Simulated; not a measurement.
# P3Y4, PBE: a self-consistent calculation at fixed positions

Program: an electronic-structure code (development build), plane waves with its own PAW datasets. The cell is a crystal's, with a point defect. It was generated, and needn't be a real material.

## Input

Lengths are in Å, energies in eV and positions fractional. Keys for the starting density, mixing and convergence are left out.

```yaml
crystal:
  lattice:
    - [-5.743246, 2.829504, 3.042182]
    - [2.738829, -2.692931, 5.682201]
    - [2.873943, 2.832112, 0.002033]
  atoms:
    - { symbol: P, position: [0.041198, 0.485067, 0.571918] }
    - { symbol: P, position: [0.523788, 0.738473, 0.241857] }
    - { symbol: P, position: [0.526939, 0.242117, 0.803918] }
    - { symbol: "Y", position: [0.263778, 0.411945, 0.086727] }
    - { symbol: "Y", position: [0.270415, 0.871173, 0.61207] }
    - { symbol: "Y", position: [0.762095, 0.107966, 0.343836] }
    - { symbol: "Y", position: [0.757972, 0.630711, 0.886322] }
kpoints:
  mp_grid: { grid: [3, 3, 5], shift: [0.0, 0.0, 0.0] }
magnetization:
  spin_polarized: false
scf:
  occupations: { method: fermi_dirac }
  lower_state_search: "off"
hamiltonian:
  pseudopotentials: { kind: paw }
  xc: pbe
basis:
  ecutwfc: 420
```

## Result

- Free energy: -17669.9502 eV per cell, -2524.2786 eV per atom (its zero depends on the PAW datasets)
- Energy extrapolated to zero smearing: -17669.9019 eV per cell
- Valence electrons: 59
- k-points at the start of the run: 23
- Spin: not polarised

Electrons near each atom are the smooth valence density's integral over a sphere (radii in Å: P 1.39, Y 1.40). The spheres may overlap, only waves up to 11 Å⁻¹ are summed, and the values aren't ionic charges.

| Atom | Electrons |
|---|---|
| P 1 | 4.74 |
| P 2 | 4.72 |
| P 3 | 4.58 |
| Y 4 | 9.09 |
| Y 5 | 8.77 |
| Y 6 | 8.83 |
| Y 7 | 8.84 |

Long-wave Fourier components of the smooth valence density, as its integral over the cell times exp(-iG·r), in electrons:

| h k l | d, Å | Re | Im |
|---|---|---|---|
| 0 1 0 | 6.802 | -4.92 | 2.37 |
| 1 0 0 | 6.714 | -5.05 | 0.31 |
| 1 -1 0 | 5.116 | -4.01 | 3.87 |
| 1 1 0 | 4.500 | -2.39 | 2.16 |
| 1 0 -1 | 3.876 | -5.69 | 0.53 |
| 0 0 1 | 3.852 | 0.69 | 0.77 |
| 1 -1 -1 | 3.434 | -2.12 | 0.90 |
| 0 2 0 | 3.401 | 0.98 | -0.59 |
| 0 1 -1 | 3.394 | -5.19 | 0.93 |
| 2 0 0 | 3.357 | -16.7 | 1.31 |
| 0 1 1 | 3.310 | -16.3 | -2.98 |
| 1 1 -1 | 3.305 | -15.5 | 6.08 |
| 1 -2 0 | 3.203 | -15.7 | -1.81 |
| 2 -1 0 | 3.175 | -0.58 | 3.20 |

This state isn't known to be the ground state.
